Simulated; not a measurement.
# H2O4In2, r2SCAN: a self-consistent calculation at fixed positions

Program: an electronic-structure code (development build), plane waves with its own PAW datasets. The cell is strained, with displaced atoms. It was generated, and needn't be a real material.

## Input

Lengths are in Å, energies in eV and positions fractional. Keys for the starting density, mixing and convergence are left out.

```yaml
crystal:
  lattice:
    - [5.226464, 0.057803, -0.004632]
    - [0.050111, 4.427201, 0.012275]
    - [-0.00288, 0.008803, 3.224206]
  atoms:
    - { symbol: H, position: [0.499549, 0.206202, 0.040686] }
    - { symbol: H, position: [0.028008, 0.753272, 0.489798] }
    - { symbol: O, position: [0.599797, 0.013406, 0.023487] }
    - { symbol: O, position: [0.120904, 0.984318, 0.478939] }
    - { symbol: O, position: [0.35797, 0.475808, 0.996208] }
    - { symbol: O, position: [0.877063, 0.505668, 0.533027] }
    - { symbol: In, position: [0.006675, 0.28266, 0.021649] }
    - { symbol: In, position: [0.495717, 0.756001, 0.521456] }
kpoints:
  mp_grid: { grid: [4, 4, 6], shift: [0.5, 0.0, 0.5] }
magnetization:
  spin_polarized: false
scf:
  occupations: { method: gaussian, width: 0.0197 }
  lower_state_search: "off"
hamiltonian:
  pseudopotentials: { kind: paw }
  xc: r2scan
basis:
  ecutwfc: 500
```

## Result

- Free energy: -13530.9609 eV per cell, -1691.3701 eV per atom (its zero depends on the PAW datasets)
- Energy extrapolated to zero smearing: -13530.9609 eV per cell
- Valence electrons: 52
- k-points at the start of the run: 48
- Spin: not polarised

Electrons near each atom are the smooth valence density's integral over a sphere (radii in Å: H 0.66, O 0.95, In 1.40). The spheres may overlap, only waves up to 11 Å⁻¹ are summed, and the values aren't ionic charges.

| Atom | Electrons |
|---|---|
| H 1 | 1.08 |
| H 2 | 0.81 |
| O 3 | 5.97 |
| O 4 | 5.86 |
| O 5 | 5.81 |
| O 6 | 5.85 |
| In 7 | 11.96 |
| In 8 | 11.76 |

Long-wave Fourier components of the smooth valence density, as the integral over the cell of the density times exp(-iG·r), in electrons:

| h k l | d, Å | Re | Im |
|---|---|---|---|
| 1 0 0 | 5.226 | 0.00 | -1.90 |
| 0 1 0 | 4.426 | -1.42 | -0.33 |
| 1 1 0 | 3.415 | -3.12 | -14.1 |
| 1 -1 0 | 3.341 | -2.85 | 13.8 |
| 0 0 1 | 3.224 | 0.10 | -0.41 |
| 1 0 -1 | 2.746 | 1.25 | 0.20 |
| 1 0 1 | 2.742 | 0.10 | -2.03 |
| 0 1 1 | 2.613 | -3.37 | -17.4 |
| 2 0 0 | 2.613 | 14.9 | -0.19 |
| 0 1 -1 | 2.599 | 0.35 | -13.5 |
| 1 1 1 | 2.348 | -2.07 | 10.3 |
| 1 1 -1 | 2.341 | -3.31 | 10.8 |
| 1 -1 -1 | 2.326 | -1.23 | 9.91 |
| 1 -1 1 | 2.314 | -0.64 | 9.49 |

This state isn't known to be the ground state.
